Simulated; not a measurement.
# I2V2O2, r2SCAN: a self-consistent calculation at fixed positions

Program: an electronic-structure code (development build), plane waves with its own PAW datasets. The cell is a known structure type with other elements put in, then strained and with its atoms displaced. It was generated, and needn't be a real material.

## Input

Lengths are in Å, energies in eV and positions fractional. Keys for the starting density, mixing and convergence are left out.

```yaml
crystal:
  lattice:
    - [3.797605, 0.002586, 0.024026]
    - [0.002586, 3.801982, 1.2e-05]
    - [0.055132, 2.8e-05, 8.696734]
  atoms:
    - { symbol: I, position: [0.249049, 0.286386, 0.659519], spin: 0.0 }
    - { symbol: I, position: [0.733876, 0.760981, 0.363552], spin: 0.0 }
    - { symbol: V, position: [0.209351, 0.232693, 0.206765], spin: 2.0 }
    - { symbol: V, position: [0.755636, 0.752359, 0.792569], spin: 2.0 }
    - { symbol: O, position: [0.744708, 0.26926, 0.988724], spin: 0.0 }
    - { symbol: O, position: [0.252509, 0.734189, 0.991392], spin: 0.0 }
kpoints:
  mp_grid: { grid: [5, 5, 2], shift: [0.0, 0.5, 0.5] }
magnetization:
  spin_polarized: true
scf:
  occupations: { method: gaussian, width: 0.0715 }
hamiltonian:
  pseudopotentials: { kind: paw }
  xc: r2scan
basis:
  ecutwfc: 500
```

## Result

- Free energy: -22023.5010 eV per cell, -3670.5835 eV per atom (its zero depends on the PAW datasets)
- Energy extrapolated to zero smearing: -22023.4975 eV per cell
- Valence electrons: 72
- k-points at the start of the run: 25
- Spin: collinear
- Total spin moment of the cell: about 4.0 μB

Electrons near each atom are the smooth valence density's integral over a sphere (radii in Å: I 1.40, V 1.40, O 0.95). The spheres may overlap, only waves up to 11 Å⁻¹ are summed, and the values aren't ionic charges. The spin moments are the program's own, from other spheres that don't overlap.

| Atom | Electrons | Spin moment, μB |
|---|---|---|
| I 1 | 15.18 | -0.06 |
| I 2 | 15.17 | -0.03 |
| V 3 | 11.48 | 2.61 |
| V 4 | 11.56 | 2.43 |
| O 5 | 5.32 | -0.93 |
| O 6 | 5.32 | -0.93 |

Long-wave Fourier components of the smooth valence density, as its integral over the cell times exp(-iG·r), in electrons:

| h k l | d, Å | Re | Im |
|---|---|---|---|
| 0 0 1 | 8.696 | -0.65 | 2.10 |
| 0 0 2 | 4.348 | -14.1 | 2.33 |
| 0 1 0 | 3.802 | -1.83 | 0.36 |
| 1 0 0 | 3.797 | 1.39 | 0.24 |
| 1 0 1 | 3.496 | 2.06 | -2.26 |
| 0 1 -1 | 3.484 | -0.43 | 2.27 |
| 0 1 1 | 3.484 | 0.68 | -5.19 |
| 1 0 -1 | 3.464 | 0.31 | -0.23 |
| 0 0 3 | 2.899 | 14.8 | -2.42 |
| 1 0 2 | 2.878 | -28.8 | 0.47 |
| 0 1 -2 | 2.862 | 25.2 | 0.40 |
| 0 1 2 | 2.862 | -27.1 | 4.67 |
| 1 0 -2 | 2.842 | 24.3 | 4.35 |
| 1 1 0 | 2.689 | -24.8 | -0.69 |

This state isn't known to be the ground state.
